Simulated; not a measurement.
# Zn2C2F6, r2SCAN: a self-consistent calculation at fixed positions

Program: an electronic-structure code (development build), plane waves with its own PAW datasets. The cell is a known structure type with other elements put in, at an estimated volume. It was generated, and needn't be a real material.

## Input

Lengths are in Å, energies in eV and positions fractional. Keys for the starting density, mixing and convergence are left out.

```yaml
crystal:
  lattice:
    - [4.995488, 0.0, 0.0]
    - [-2.497744, 4.326227, 0.0]
    - [-2.497744, 1.442076, 5.377203]
  atoms:
    - { symbol: Zn, position: [0.0, 0.0, 0.0] }
    - { symbol: Zn, position: [0.5, 0.5, 0.5] }
    - { symbol: C, position: [0.25, 0.75, 0.75] }
    - { symbol: C, position: [0.75, 0.25, 0.25] }
    - { symbol: F, position: [0.5264, 0.75, 0.75] }
    - { symbol: F, position: [0.25, 0.0264, 0.75] }
    - { symbol: F, position: [0.9736, 0.4736, 0.75] }
    - { symbol: F, position: [0.4736, 0.25, 0.25] }
    - { symbol: F, position: [0.75, 0.9736, 0.25] }
    - { symbol: F, position: [0.0264, 0.5264, 0.25] }
kpoints:
  mp_grid: { grid: [4, 4, 4], shift: [0.0, 0.0, 0.0] }
magnetization:
  spin_polarized: false
scf:
  occupations: { method: fermi_dirac }
  lower_state_search: "off"
hamiltonian:
  pseudopotentials: { kind: paw }
  xc: r2scan
basis:
  ecutwfc: 500
```

## Result

- Free energy: -11994.5028 eV per cell, -1199.4503 eV per atom (its zero depends on the PAW datasets)
- Energy extrapolated to zero smearing: -11994.4174 eV per cell
- Valence electrons: 74
- k-points at the start of the run: 13
- Spin: not polarised

Electrons near each atom are the smooth valence density's integral over a sphere (radii in Å: Zn 1.40, C 1.06, F 0.96). The spheres may overlap, only waves up to 11 Å⁻¹ are summed, and the values aren't ionic charges.

| Atom | Electrons |
|---|---|
| Zn 1 | 11.08 |
| Zn 2 | 11.08 |
| C 3 | 5.04 |
| C 4 | 5.04 |
| F 5 | 6.84 |
| F 6 | 6.84 |
| F 7 | 6.84 |
| F 8 | 6.84 |
| F 9 | 6.84 |
| F 10 | 6.84 |

Long-wave Fourier components of the smooth valence density, as its integral over the cell times exp(-iG·r), in electrons:

| h k l | d, Å | Re | Im |
|---|---|---|---|
| 1 0 -1 | 3.812 | 5.63 | 0.00 |
| 1 -1 0 | 3.812 | 5.63 | 0.00 |
| 0 1 1 | 3.812 | 5.63 | 0.00 |
| 0 1 -1 | 2.950 | 27.8 | 0.00 |
| 1 0 1 | 2.950 | 27.8 | 0.00 |
| 1 -1 -2 | 2.950 | 27.8 | 0.00 |
| 0 0 2 | 2.689 | -17.3 | 0.00 |
| 1 1 0 | 2.498 | 6.53 | 0.00 |
| 1 -2 -1 | 2.498 | 6.53 | 0.00 |
| 2 -1 -1 | 2.498 | 6.53 | 0.00 |
| 1 1 1 | 2.265 | 20.5 | 0.00 |
| 2 -1 0 | 2.265 | -20.5 | 0.00 |
| 2 -1 -2 | 2.265 | 20.5 | 0.00 |
| 1 1 -1 | 2.265 | -20.5 | 0.00 |

This state isn't known to be the ground state.
